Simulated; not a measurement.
# Cu2Te4Ga2, a composed functional: a self-consistent calculation at fixed positions

Program: an electronic-structure code (development build), plane waves with its own PAW datasets. The cell is strained, with displaced atoms. It was generated, and needn't be a real material.

## Input

Lengths are in Å, energies in eV and positions fractional. Keys for the starting density, mixing and convergence are left out.

```yaml
crystal:
  lattice:
    - [4.7e-05, 6.096528, 0.029953]
    - [6.054515, 4.7e-05, 0.036335]
    - [2.991183, 3.01853, -5.911895]
  atoms:
    - { symbol: Cu, position: [0.027619, 0.021058, 0.959744] }
    - { symbol: Cu, position: [0.781126, 0.223212, 0.516041] }
    - { symbol: Te, position: [0.331038, 0.332722, 0.771093] }
    - { symbol: Te, position: [0.587026, 0.128498, 0.262878] }
    - { symbol: Te, position: [0.90655, 0.85638, 0.706759] }
    - { symbol: Te, position: [0.155131, 0.634059, 0.229397] }
    - { symbol: Ga, position: [0.508791, 0.530857, 0.000808] }
    - { symbol: Ga, position: [0.233128, 0.809019, 0.493813] }
kpoints:
  mp_grid: { grid: [2, 2, 2], shift: [0, 0, 0] }
magnetization:
  spin_polarized: false
scf:
  occupations: { method: gaussian, width: 0.1777 }
hamiltonian:
  pseudopotentials: { kind: paw }
  xc:
    exchange: pbe
    correlation: pbe
    exx: { coeff: 0.452, omega: 0.204 }
basis:
  ecutwfc: 420
```

## Result

The hybrid ran on the mesh above. Its free energy and density were then corrected to a 4×4×3 mesh, by adding the change that a PBE run showed between the two meshes.

- Free energy: -48766.4969 eV per cell, -6095.8121 eV per atom (its zero depends on the PAW datasets)
- Valence electrons: 128
- k-points at the start of the run: 8
- Spin: not polarised

Electrons near each atom are the smooth valence density's integral over a sphere (radii in Å: Cu 1.40, Te 1.40, Ga 1.40). The spheres may overlap, only waves up to 11 Å⁻¹ are summed, and the values aren't ionic charges.

| Atom | Electrons |
|---|---|
| Cu 1 | 18.72 |
| Cu 2 | 18.43 |
| Te 3 | 14.27 |
| Te 4 | 14.28 |
| Te 5 | 14.64 |
| Te 6 | 14.26 |
| Ga 7 | 12.06 |
| Ga 8 | 12.63 |

Long-wave Fourier components of the smooth valence density, as the integral over the cell of the density times exp(-iG·r), in electrons:

| h k l | d, Å | Re | Im |
|---|---|---|---|
| 0 0 1 | 5.944 | -1.68 | 5.22 |
| 1 0 0 | 5.447 | 11.1 | -5.01 |
| 0 1 0 | 5.421 | 15.1 | -7.65 |
| 1 0 1 | 5.403 | -2.11 | -0.80 |
| 0 1 1 | 5.369 | -1.86 | 9.65 |
| 1 -1 0 | 4.296 | 2.04 | -3.24 |
| 1 1 1 | 4.296 | 1.00 | -5.88 |
| 1 1 0 | 3.508 | 45.0 | 30.5 |
| 1 -1 1 | 3.485 | 47.0 | 44.5 |
| 1 -1 -1 | 3.479 | 44.6 | -42.6 |
| 1 1 2 | 3.456 | 57.4 | -45.3 |
| 1 0 -1 | 3.338 | 0.59 | -22.3 |
| 0 1 -1 | 3.334 | -8.10 | -0.47 |
| 1 0 2 | 3.308 | 15.4 | 8.45 |

This state isn't known to be the ground state.
